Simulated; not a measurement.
# Ge6W3Be5Se5, PBE: a self-consistent calculation at fixed positions

Program: an electronic-structure code (development build), plane waves with its own PAW datasets. The cell is a stack of two films. It was generated, and needn't be a real material.

## Input

Lengths are in Å, energies in eV and positions fractional. Keys for the starting density, mixing and convergence are left out.

```yaml
crystal:
  lattice:
    - [3.478518, -0.008947, 0.026227]
    - [-0.008947, 3.447975, -0.004842]
    - [0.197242, -0.036415, 26.12706]
  atoms:
    - { symbol: Ge, position: [0.327618, 0.589761, 0.074725] }
    - { symbol: Ge, position: [0.870812, 0.111662, 0.217606] }
    - { symbol: Ge, position: [0.346742, 0.632941, 0.359906] }
    - { symbol: Ge, position: [0.830888, 0.12061, 0.121659] }
    - { symbol: Ge, position: [0.324339, 0.598294, 0.266105] }
    - { symbol: Ge, position: [0.822904, 0.105397, 0.408326] }
    - { symbol: W, position: [0.799351, 0.142804, 0.027293] }
    - { symbol: W, position: [0.350048, 0.59529, 0.171002] }
    - { symbol: W, position: [0.798537, 0.089297, 0.316556] }
    - { symbol: Be, position: [0.961522, 0.296541, 0.536437] }
    - { symbol: Be, position: [0.471073, 0.735502, 0.638203] }
    - { symbol: Be, position: [0.922359, 0.282187, 0.744747] }
    - { symbol: Be, position: [0.450113, 0.811233, 0.851994] }
    - { symbol: Be, position: [0.95211, 0.277931, 0.954743] }
    - { symbol: Se, position: [0.459498, 0.306596, 0.477364] }
    - { symbol: Se, position: [0.961677, 0.83115, 0.583903] }
    - { symbol: Se, position: [0.448325, 0.290356, 0.690758] }
    - { symbol: Se, position: [0.925491, 0.80321, 0.808056] }
    - { symbol: Se, position: [0.447829, 0.315847, 0.909545] }
kpoints:
  mp_grid: { grid: [5, 5, 1], shift: [0.5, 0.5, 0.0] }
magnetization:
  spin_polarized: false
scf:
  occupations: { method: fermi_dirac }
  lower_state_search: "off"
hamiltonian:
  pseudopotentials: { kind: paw }
  xc: pbe
basis:
  ecutwfc: 420
```

## Result

- Free energy: -84731.2605 eV per cell, -4459.5400 eV per atom (its zero depends on the PAW datasets)
- Energy extrapolated to zero smearing: -84731.1616 eV per cell
- Valence electrons: 216
- k-points at the start of the run: 13
- Spin: not polarised

Electrons near each atom are the smooth valence density's integral over a sphere (radii in Å: Ge 1.40, W 1.40, Be 1.31, Se 1.40). The spheres may overlap, only waves up to 11 Å⁻¹ are summed, and the values aren't ionic charges.

| Atom | Electrons |
|---|---|
| Ge 1 | 13.31 |
| Ge 2 | 13.38 |
| Ge 3 | 13.34 |
| Ge 4 | 13.39 |
| Ge 5 | 13.39 |
| Ge 6 | 13.16 |
| W 7 | 12.49 |
| W 8 | 12.64 |
| W 9 | 12.67 |
| Be 10 | 2.24 |
| Be 11 | 2.18 |
| Be 12 | 1.89 |
| Be 13 | 2.40 |
| Be 14 | 2.69 |
| Se 15 | 15.16 |
| Se 16 | 15.33 |
| Se 17 | 15.29 |
| Se 18 | 15.28 |
| Se 19 | 15.29 |

Long-wave Fourier components of the smooth valence density, as its integral over the cell times exp(-iG·r), in electrons:

| h k l | d, Å | Re | Im |
|---|---|---|---|
| 0 0 1 | 26.125 | 1.60 | -38.9 |
| 0 0 2 | 13.062 | -11.2 | -2.44 |
| 0 0 3 | 8.708 | -1.65 | -7.77 |
| 0 0 4 | 6.531 | -14.5 | -6.27 |
| 0 0 5 | 5.225 | -5.29 | -8.15 |
| 0 0 6 | 4.354 | -7.99 | -6.93 |
| 0 0 7 | 3.732 | -8.95 | -0.33 |
| 1 0 0 | 3.478 | -9.65 | 6.29 |
| 1 0 1 | 3.455 | 0.31 | 1.11 |
| 0 1 0 | 3.448 | 2.37 | -19.8 |
| 1 0 -1 | 3.441 | 0.17 | -0.37 |
| 0 1 -1 | 3.420 | -3.34 | -4.01 |
| 0 1 1 | 3.417 | -8.02 | -2.43 |
| 1 0 2 | 3.374 | -8.58 | -5.79 |

This state isn't known to be the ground state.
